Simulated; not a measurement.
# CsIAs5S2, a composed functional: a self-consistent calculation at fixed positions

Program: an electronic-structure code (development build), plane waves with its own PAW datasets. The cell is a known structure type with other elements put in, then strained and with its atoms displaced. It was generated, and needn't be a real material.

## Input

Lengths are in Å, energies in eV and positions fractional. Keys for the starting density, mixing and convergence are left out.

```yaml
crystal:
  lattice:
    - [4.464308, 0.110717, 0.021654]
    - [0.110717, 4.467783, 0.054863]
    - [0.056436, 0.142988, 11.706363]
  atoms:
    - { symbol: Cs, position: [0.482377, 0.509623, 0.492065] }
    - { symbol: I, position: [0.495547, 0.491337, 0.001673] }
    - { symbol: As, position: [0.993499, 0.984867, 0.00226] }
    - { symbol: As, position: [0.984372, 0.474381, 0.199204] }
    - { symbol: As, position: [0.500249, 0.030417, 0.187524] }
    - { symbol: As, position: [0.011281, 0.528811, 0.807946] }
    - { symbol: As, position: [0.50655, 0.983915, 0.80769] }
    - { symbol: S, position: [0.995852, 0.994097, 0.31042] }
    - { symbol: S, position: [0.982051, 0.010001, 0.68784] }
kpoints:
  mp_grid: { grid: [4, 4, 2], shift: [0.5, 0.5, 0.5] }
magnetization:
  spin_polarized: false
scf:
  occupations: { method: fermi_dirac, width: 0.0258 }
  lower_state_search: "off"
hamiltonian:
  pseudopotentials: { kind: paw }
  xc:
    exchange: { pbe: { weight: 1.0, kappa: 1.266, mu: 0.205 } }
    correlation: pbesol
basis:
  ecutwfc: 420
```

## Result

- Free energy: -39288.6303 eV per cell, -4365.4034 eV per atom (its zero depends on the PAW datasets)
- Energy extrapolated to zero smearing: -39288.6249 eV per cell
- Valence electrons: 113
- k-points at the start of the run: 16
- Spin: not polarised

Electrons near each atom are the smooth valence density's integral over a sphere (radii in Å: Cs 1.40, I 1.40, As 1.40, S 1.32). The spheres may overlap, only waves up to 11 Å⁻¹ are summed, and the values aren't ionic charges.

| Atom | Electrons |
|---|---|
| Cs 1 | 6.70 |
| I 2 | 15.06 |
| As 3 | 13.74 |
| As 4 | 13.74 |
| As 5 | 13.69 |
| As 6 | 13.69 |
| As 7 | 13.69 |
| S 8 | 5.25 |
| S 9 | 5.22 |

Long-wave Fourier components of the smooth valence density, as its integral over the cell times exp(-iG·r), in electrons:

| h k l | d, Å | Re | Im |
|---|---|---|---|
| 0 0 1 | 11.703 | 38.8 | -0.87 |
| 0 0 2 | 5.852 | -12.6 | 0.23 |
| 0 1 0 | 4.463 | 2.20 | -0.18 |
| 1 0 0 | 4.460 | 2.09 | 0.99 |
| 0 1 1 | 4.204 | -4.80 | 0.60 |
| 1 0 1 | 4.180 | 1.38 | 0.58 |
| 1 0 -1 | 4.156 | -0.84 | 0.82 |
| 0 1 -1 | 4.137 | 8.46 | -0.77 |
| 0 0 3 | 3.901 | -14.4 | -1.05 |
| 0 1 2 | 3.591 | -13.1 | -0.30 |
| 1 0 2 | 3.562 | -8.89 | -0.51 |
| 1 0 -2 | 3.532 | -11.0 | -2.00 |
| 0 1 -2 | 3.508 | -3.10 | 2.89 |
| 1 1 0 | 3.236 | -10.4 | 4.14 |

This state isn't known to be the ground state.
